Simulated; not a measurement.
# BeZnTe3, r2SCAN0: a self-consistent calculation at fixed positions

Program: an electronic-structure code (development build), plane waves with its own PAW datasets. The cell is a known structure type with other elements put in, at an estimated volume. It was generated, and needn't be a real material.

## Input

Lengths are in Å, energies in eV and positions fractional. Keys for the starting density, mixing and convergence are left out.

```yaml
crystal:
  lattice:
    - [3.386982, 5.866423, 0.0]
    - [-3.386982, 5.866423, 0.0]
    - [0.0, 0.0, 6.830726]
  atoms:
    - { symbol: Be, position: [0.3333, 0.3334, 0.4999] }
    - { symbol: Zn, position: [0.0, 0.0, 0.3382] }
    - { symbol: Te, position: [0.0, 0.6601, 0.23403] }
    - { symbol: Te, position: [0.3399, 0.0, 0.23403] }
    - { symbol: Te, position: [0.6601, 0.3399, 0.23403] }
kpoints:
  mp_grid: { grid: [2, 2, 2], shift: [0, 0, 0] }
magnetization:
  spin_polarized: false
scf:
  occupations: { method: fermi_dirac }
hamiltonian:
  pseudopotentials: { kind: paw }
  xc: r2scan0
basis:
  ecutwfc: 500
```

## Result

The hybrid ran on the mesh above. Its free energy and density were then corrected to a 3×3×3 mesh, by adding the change that an r2SCAN run showed between the two meshes.

- Free energy: -24398.0525 eV per cell, -4879.6105 eV per atom (its zero depends on the PAW datasets)
- Valence electrons: 62
- k-points at the start of the run: 8
- Spin: not polarised

Electrons near each atom are the smooth valence density's integral over a sphere (radii in Å: Be 1.31, Zn 1.40, Te 1.40). The spheres may overlap, only waves up to 11 Å⁻¹ are summed, and the values aren't ionic charges.

| Atom | Electrons |
|---|---|
| Be 1 | 0.98 |
| Zn 2 | 11.58 |
| Te 3 | 14.03 |
| Te 4 | 14.02 |
| Te 5 | 14.01 |

Long-wave Fourier components of the smooth valence density, as its integral over the cell times exp(-iG·r), in electrons:

| h k l | d, Å | Re | Im |
|---|---|---|---|
| 0 0 1 | 6.831 | -2.88 | -52.0 |
| 0 1 0 | 5.866 | 9.07 | -0.91 |
| 1 0 0 | 5.866 | 9.10 | -0.98 |
| 1 1 0 | 5.866 | 9.10 | 0.98 |
| 0 1 1 | 4.450 | -4.99 | -6.87 |
| 0 1 -1 | 4.450 | -4.69 | 8.21 |
| 1 0 1 | 4.450 | -5.04 | -6.88 |
| 1 0 -1 | 4.450 | -4.64 | 8.23 |
| 1 1 1 | 4.450 | -4.64 | -8.23 |
| 1 1 -1 | 4.450 | -5.03 | 6.89 |
| 0 0 2 | 3.415 | -33.8 | 2.35 |
| 1 -1 0 | 3.387 | -6.14 | -26.8 |
| 1 2 0 | 3.387 | -6.17 | -26.8 |
| 2 1 0 | 3.387 | -6.16 | 26.9 |

This state isn't known to be the ground state.
